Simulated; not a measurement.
# Ni6MnO8, PBE +U: a self-consistent calculation at fixed positions

Program: an electronic-structure code (development build), plane waves with its own PAW datasets. The cell matches entry 9013975 of the Crystallography Open Database, at 1.000 times its volume per atom.

## Input

Lengths are in Å, energies in eV and positions fractional. Keys for the starting density, mixing and convergence are left out.

```yaml
crystal:
  lattice:
    - [0.0, 4.1598475, 4.1598475]
    - [4.1598475, 0.0, 4.1598475]
    - [4.1598475, 4.1598475, 0.0]
  atoms:
    - { symbol: Ni, position: [0.5, 0.0, 0.0], spin: 2.0 }
    - { symbol: Ni, position: [0.5, 0.0, 0.5], spin: 2.0 }
    - { symbol: Ni, position: [0.0, 0.5, 0.5], spin: 2.0 }
    - { symbol: Ni, position: [0.0, 0.5, 0.0], spin: 2.0 }
    - { symbol: Ni, position: [0.5, 0.5, 0.0], spin: 2.0 }
    - { symbol: Ni, position: [0.0, 0.0, 0.5], spin: 2.0 }
    - { symbol: Mn, position: [0.0, 0.0, 0.0], spin: 4.5 }
    - { symbol: O, position: [0.25, 0.25, 0.25], spin: 0.0 }
    - { symbol: O, position: [0.75, 0.75, 0.75], spin: 0.0 }
    - { symbol: O, position: [0.769, 0.231, 0.231], spin: 0.0 }
    - { symbol: O, position: [0.231, 0.769, 0.231], spin: 0.0 }
    - { symbol: O, position: [0.231, 0.769, 0.769], spin: 0.0 }
    - { symbol: O, position: [0.769, 0.231, 0.769], spin: 0.0 }
    - { symbol: O, position: [0.231, 0.231, 0.769], spin: 0.0 }
    - { symbol: O, position: [0.769, 0.769, 0.231], spin: 0.0 }
kpoints:
  mp_grid: { grid: [4, 4, 4], shift: [0.0, 0.0, 0.0] }
magnetization:
  spin_polarized: true
scf:
  occupations: { method: fermi_dirac, width: 0.1249 }
hamiltonian:
  pseudopotentials: { kind: paw }
  xc: pbe
  hubbard:
    projectors: all-electron-ortho-atomic
    sites:
      - { species: Mn, l: d, u_eff: 6.44 }
      - { species: Ni, l: d, u_eff: 2.31 }
      - { species: O, l: p, u_eff: 1.08 }
basis:
  ecutwfc: 420
```

## Result

- Free energy: -43459.4512 eV per cell, -2897.2967 eV per atom (its zero depends on the PAW datasets)
- Energy extrapolated to zero smearing: -43459.4487 eV per cell
- Valence electrons: 171
- k-points at the start of the run: 36 (the crystal's symmetry wasn't imposed)
- Spin: collinear
- Total spin moment of the cell: about 3.0 μB

Electrons near each atom are the smooth valence density's integral over a sphere (radii in Å: Ni 1.38, Mn 1.40, O 0.95). The spheres may overlap, only waves up to 11 Å⁻¹ are summed, and the values aren't ionic charges. The spin moments are the program's own, from other spheres that don't overlap.

| Atom | Electrons | Spin moment, μB |
|---|---|---|
| Ni 1 | 17.67 | 1.56 |
| Ni 2 | 17.67 | 1.56 |
| Ni 3 | 17.68 | -1.56 |
| Ni 4 | 17.68 | -1.56 |
| Ni 5 | 17.67 | 1.56 |
| Ni 6 | 17.68 | -1.56 |
| Mn 7 | 15.72 | 3.04 |
| O 8 | 5.74 | 0.00 |
| O 9 | 5.74 | 0.00 |
| O 10 | 5.72 | -0.08 |
| O 11 | 5.72 | -0.08 |
| O 12 | 5.72 | -0.08 |
| O 13 | 5.72 | -0.08 |
| O 14 | 5.72 | -0.08 |
| O 15 | 5.72 | -0.08 |

Long-wave Fourier components of the smooth valence density, as its integral over the cell times exp(-iG·r), in electrons:

| h k l | d, Å | Re | Im |
|---|---|---|---|
| 0 0 1 | 4.803 | 16.3 | 0.00 |
| 0 1 0 | 4.803 | 16.3 | 0.00 |
| 1 0 0 | 4.803 | 16.3 | 0.00 |
| 1 1 1 | 4.803 | 16.3 | 0.00 |
| 0 1 1 | 4.160 | -18.1 | 0.00 |
| 1 0 1 | 4.160 | -18.1 | 0.00 |
| 1 1 0 | 4.160 | -18.1 | 0.00 |
| 0 1 -1 | 2.942 | -16.1 | 0.00 |
| 1 0 -1 | 2.942 | -16.1 | 0.00 |
| 1 1 2 | 2.942 | -16.1 | 0.00 |
| 1 -1 0 | 2.942 | -16.1 | 0.00 |
| 1 2 1 | 2.942 | -16.1 | 0.00 |
| 2 1 1 | 2.942 | -16.1 | 0.00 |
| 0 1 2 | 2.509 | 8.15 | 0.00 |

This state isn't known to be the ground state.
